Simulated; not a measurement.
# Al2P2, a composed functional: a self-consistent calculation at fixed positions

Program: an electronic-structure code (development build), plane waves with its own PAW datasets. The cell is strained, with displaced atoms. It was generated, and needn't be a real material.

## Input

Lengths are in Å, energies in eV and positions fractional. Keys for the starting density, mixing and convergence are left out.

```yaml
crystal:
  lattice:
    - [-2.775468, 0.019963, 2.730137]
    - [2.73894, -0.014177, 2.693609]
    - [-0.034139, 5.569299, 0.005786]
  atoms:
    - { symbol: Al, position: [0.025065, 0.983243, 0.008112] }
    - { symbol: Al, position: [0.496679, 0.491853, 0.483262] }
    - { symbol: P, position: [0.956259, 0.509061, 0.255606] }
    - { symbol: P, position: [0.508771, 0.990702, 0.744996] }
kpoints:
  mp_grid: { grid: [5, 5, 3], shift: [0.5, 0.0, 0.0] }
magnetization:
  spin_polarized: false
scf:
  occupations: { method: methfessel_paxton, width: 0.0877 }
  lower_state_search: "off"
hamiltonian:
  pseudopotentials: { kind: paw }
  xc: { exchange: r2scan, correlation: pbe }
basis:
  ecutwfc: 500
```

## Result

- Free energy: -2602.2952 eV per cell, -650.5738 eV per atom (its zero depends on the PAW datasets)
- Energy extrapolated to zero smearing: -2602.2952 eV per cell
- Valence electrons: 16
- k-points at the start of the run: 38
- Spin: not polarised

Electrons near each atom are the smooth valence density's integral over a sphere (radii in Å: Al 1.40, P 1.39). The spheres may overlap, only waves up to 11 Å⁻¹ are summed, and the values aren't ionic charges.

| Atom | Electrons |
|---|---|
| Al 1 | 2.20 |
| Al 2 | 2.33 |
| P 3 | 4.87 |
| P 4 | 4.72 |

Long-wave Fourier components of the smooth valence density, as its integral over the cell times exp(-iG·r), in electrons:

| h k l | d, Å | Re | Im |
|---|---|---|---|
| 0 0 1 | 5.569 | -0.26 | -0.22 |
| 1 0 0 | 3.893 | -0.09 | 0.77 |
| 0 1 0 | 3.841 | -0.03 | 0.39 |
| 1 0 1 | 3.206 | 1.67 | -4.29 |
| 1 0 -1 | 3.175 | 0.67 | 4.05 |
| 0 1 -1 | 3.172 | 1.16 | -4.18 |
| 0 1 1 | 3.151 | 1.13 | 4.25 |
| 0 0 2 | 2.784 | -2.43 | 0.04 |
| 1 -1 0 | 2.757 | -2.29 | -0.43 |
| 1 1 0 | 2.712 | -2.23 | -0.33 |
| 1 -1 1 | 2.483 | -0.41 | -0.06 |
| 1 -1 -1 | 2.459 | 0.51 | 0.04 |
| 1 1 1 | 2.440 | -0.13 | 0.02 |
| 1 1 -1 | 2.436 | 0.25 | 0.05 |

This state isn't known to be the ground state.
